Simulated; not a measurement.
# Fe2F4, a composed functional: a self-consistent calculation at fixed positions

Program: an electronic-structure code (development build), plane waves with its own PAW datasets. The cell matches entry 9009074 of the Crystallography Open Database, at 1.042 times its volume per atom.

## Input

Lengths are in Å, energies in eV and positions fractional. Keys for the starting density, mixing and convergence are left out.

```yaml
crystal:
  lattice:
    - [4.760949, 0.0, 0.0]
    - [0.0, 4.760949, 0.0]
    - [0.0, 0.0, 3.354439]
  atoms:
    - { symbol: Fe, position: [0.0, 0.0, 0.0], spin: 4.0 }
    - { symbol: Fe, position: [0.5, 0.5, 0.5], spin: -4.0 }
    - { symbol: F, position: [0.3, 0.3, 0.0] }
    - { symbol: F, position: [0.2, 0.8, 0.5] }
    - { symbol: F, position: [0.7, 0.7, 0.0] }
    - { symbol: F, position: [0.8, 0.2, 0.5] }
kpoints:
  mp_grid: { grid: [4, 4, 5], shift: [0, 0, 0] }
magnetization:
  spin_polarized: true
scf:
  occupations: { method: fermi_dirac }
hamiltonian:
  pseudopotentials: { kind: paw }
  xc:
    exchange: pbe
    correlation: pbe
    exx: { coeff: 0.135, omega: 0.294 }
basis:
  ecutwfc: 420
```

## Result

- Free energy: -12194.5294 eV per cell, -2032.4216 eV per atom (its zero depends on the PAW datasets)
- Energy extrapolated to zero smearing: -12194.5294 eV per cell
- Valence electrons: 60
- k-points at the start of the run: 21
- Spin: collinear
- Total spin moment of the cell: about 0.0 μB

Electrons near each atom are the smooth valence density's integral over a sphere (radii in Å: Fe 1.40, F 0.96). The spheres may overlap, only waves up to 11 Å⁻¹ are summed, and the values aren't ionic charges. The spin moments are the program's own, from other spheres that don't overlap.

| Atom | Electrons | Spin moment, μB |
|---|---|---|
| Fe 1 | 15.22 | 3.43 |
| Fe 2 | 15.22 | -3.43 |
| F 3 | 6.75 | -0.01 |
| F 4 | 6.75 | 0.01 |
| F 5 | 6.75 | -0.01 |
| F 6 | 6.75 | 0.01 |

Long-wave Fourier components of the smooth valence density, as its integral over the cell times exp(-iG·r), in electrons:

| h k l | d, Å | Re | Im |
|---|---|---|---|
| 1 1 0 | 3.366 | 26.0 | 0.00 |
| 1 -1 0 | 3.366 | 26.0 | 0.00 |
| 0 1 1 | 2.742 | 15.0 | 0.00 |
| 0 1 -1 | 2.742 | 15.0 | 0.00 |
| 1 0 1 | 2.742 | 15.0 | 0.00 |
| 1 0 -1 | 2.742 | 15.0 | 0.00 |
| 0 2 0 | 2.381 | 4.40 | 0.00 |
| 2 0 0 | 2.381 | 4.40 | 0.00 |
| 1 1 1 | 2.376 | -16.9 | 0.00 |
| 1 1 -1 | 2.376 | -16.9 | 0.00 |
| 1 -1 1 | 2.376 | 16.9 | 0.00 |
| 1 -1 -1 | 2.376 | 16.9 | 0.00 |
| 1 2 0 | 2.129 | 9.76 | 0.00 |
| 1 -2 0 | 2.129 | -9.76 | 0.00 |

This state isn't known to be the ground state.
